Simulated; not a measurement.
# O2H2, a composed functional: a self-consistent calculation at fixed positions

Program: an electronic-structure code (development build), plane waves with its own PAW datasets. The system is an isolated atom, molecule or cluster in a periodic box.

## Input

Lengths are in Å, energies in eV and positions fractional. Keys for the starting density, mixing and convergence are left out.

```yaml
crystal:
  lattice:
    - [12.724284, 0.0, 0.0]
    - [0.0, 13.232254, 0.0]
    - [0.0, 0.0, 11.960328]
  atoms:
    - { symbol: O, position: [0.440876127, 0.485280881, 0.522400936] }
    - { symbol: O, position: [0.50389581, 0.576048548, 0.469036733] }
    - { symbol: H, position: [0.496315753, 0.423951452, 0.491918027] }
    - { symbol: H, position: [0.559123873, 0.564978168, 0.530963267] }
kpoints:
  mp_grid: { grid: [1, 1, 1], shift: [0.0, 0.0, 0.0] }
magnetization:
  spin_polarized: false
scf:
  occupations: { method: fermi_dirac, width: 0.0658 }
  lower_state_search: "off"
hamiltonian:
  pseudopotentials: { kind: paw }
  xc: { exchange: slater, correlation: pbe }
basis:
  ecutwfc: 420
```

## Result

- Free energy: -1119.9140 eV per cell, -279.9785 eV per atom (its zero depends on the PAW datasets)
- Energy extrapolated to zero smearing: -1119.9140 eV per cell
- Valence electrons: 14
- k-points at the start of the run: 1
- Spin: not polarised

Electrons near each atom are the smooth valence density's integral over a sphere (radii in Å: O 0.95, H 0.66). The spheres may overlap, only waves up to 11 Å⁻¹ are summed, and the values aren't ionic charges.

| Atom | Electrons |
|---|---|
| O 1 | 5.53 |
| O 2 | 5.61 |
| H 3 | 0.71 |
| H 4 | 0.90 |

Long-wave Fourier components of the smooth valence density, as its integral over the cell times exp(-iG·r), in electrons:

| h k l | d, Å | Re | Im |
|---|---|---|---|
| 0 1 0 | 13.232 | -12.9 | 2.22 |
| 1 0 0 | 12.724 | -13.2 | -1.86 |
| 0 0 1 | 11.960 | -13.4 | -0.23 |
| 1 1 0 | 9.172 | 11.8 | -0.36 |
| 1 -1 0 | 9.172 | 12.5 | 4.04 |
| 0 1 1 | 8.873 | 12.9 | -2.01 |
| 0 1 -1 | 8.873 | 11.8 | -2.23 |
| 1 0 1 | 8.715 | 13.0 | 2.09 |
| 1 0 -1 | 8.715 | 12.4 | 1.51 |
| 1 1 1 | 7.278 | -12.1 | 0.13 |
| 1 1 -1 | 7.278 | -10.5 | 0.51 |
| 1 -1 1 | 7.278 | -11.8 | -4.02 |
| 1 -1 -1 | 7.278 | -12.3 | -3.74 |
| 0 2 0 | 6.616 | 9.89 | -3.60 |

This state isn't known to be the ground state.
